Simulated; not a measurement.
# Rb2PbTe2S2, a composed functional: a self-consistent calculation at fixed positions

Program: an electronic-structure code (development build), plane waves with its own PAW datasets. The cell is a known structure type with other elements put in, at an estimated volume. It was generated, and needn't be a real material.

## Input

Lengths are in Å, energies in eV and positions fractional. Keys for the starting density, mixing and convergence are left out.

```yaml
crystal:
  lattice:
    - [2.232576, 3.86693, 0.0]
    - [-2.232576, 3.86693, 0.0]
    - [0.0, -2.577953, 14.086295]
  atoms:
    - { symbol: Rb, position: [0.58139, 0.58139, 0.74417] }
    - { symbol: Rb, position: [0.41861, 0.41861, 0.25583] }
    - { symbol: Pb, position: [0.0, 0.0, 0.0] }
    - { symbol: Te, position: [0.87066, 0.87066, 0.61198] }
    - { symbol: Te, position: [0.12934, 0.12934, 0.38802] }
    - { symbol: S, position: [0.29134, 0.29134, 0.87402] }
    - { symbol: S, position: [0.70866, 0.70866, 0.12598] }
kpoints:
  mp_grid: { grid: [5, 5, 2], shift: [0.0, 0.0, 0.5] }
magnetization:
  spin_polarized: false
scf:
  occupations: { method: fermi_dirac }
  lower_state_search: "off"
hamiltonian:
  pseudopotentials: { kind: paw }
  xc: { exchange: r2scan, correlation: pbesol }
basis:
  ecutwfc: 500
```

## Result

- Free energy: -34331.0401 eV per cell, -4904.4343 eV per atom (its zero depends on the PAW datasets)
- Energy extrapolated to zero smearing: -34330.8484 eV per cell
- Valence electrons: 76
- k-points at the start of the run: 15
- Spin: not polarised

Electrons near each atom are the smooth valence density's integral over a sphere (radii in Å: Rb 1.40, Pb 1.40, Te 1.40, S 1.32). The spheres may overlap, only waves up to 11 Å⁻¹ are summed, and the values aren't ionic charges.

| Atom | Electrons |
|---|---|
| Rb 1 | 7.55 |
| Rb 2 | 7.55 |
| Pb 3 | 11.69 |
| Te 4 | 13.94 |
| Te 5 | 13.94 |
| S 6 | 5.17 |
| S 7 | 5.17 |

Long-wave Fourier components of the smooth valence density, as its integral over the cell times exp(-iG·r), in electrons:

| h k l | d, Å | Re | Im |
|---|---|---|---|
| 0 0 1 | 14.086 | -2.70 | 0.00 |
| 0 0 2 | 7.043 | 1.62 | 0.00 |
| 0 0 3 | 4.695 | 18.2 | 0.00 |
| 0 1 0 | 3.851 | 13.2 | 0.00 |
| 1 0 0 | 3.851 | 13.2 | 0.00 |
| 1 1 -1 | 3.851 | 13.2 | 0.00 |
| 1 0 -1 | 3.804 | 7.01 | 0.00 |
| 0 1 -1 | 3.804 | 7.01 | 0.00 |
| 1 1 0 | 3.804 | 7.01 | 0.00 |
| 1 0 1 | 3.631 | -13.9 | 0.00 |
| 0 1 1 | 3.631 | -13.9 | 0.00 |
| 1 1 -2 | 3.631 | -13.9 | 0.00 |
| 0 0 4 | 3.522 | -8.44 | 0.00 |
| 0 1 -2 | 3.516 | -2.40 | 0.00 |

This state isn't known to be the ground state.
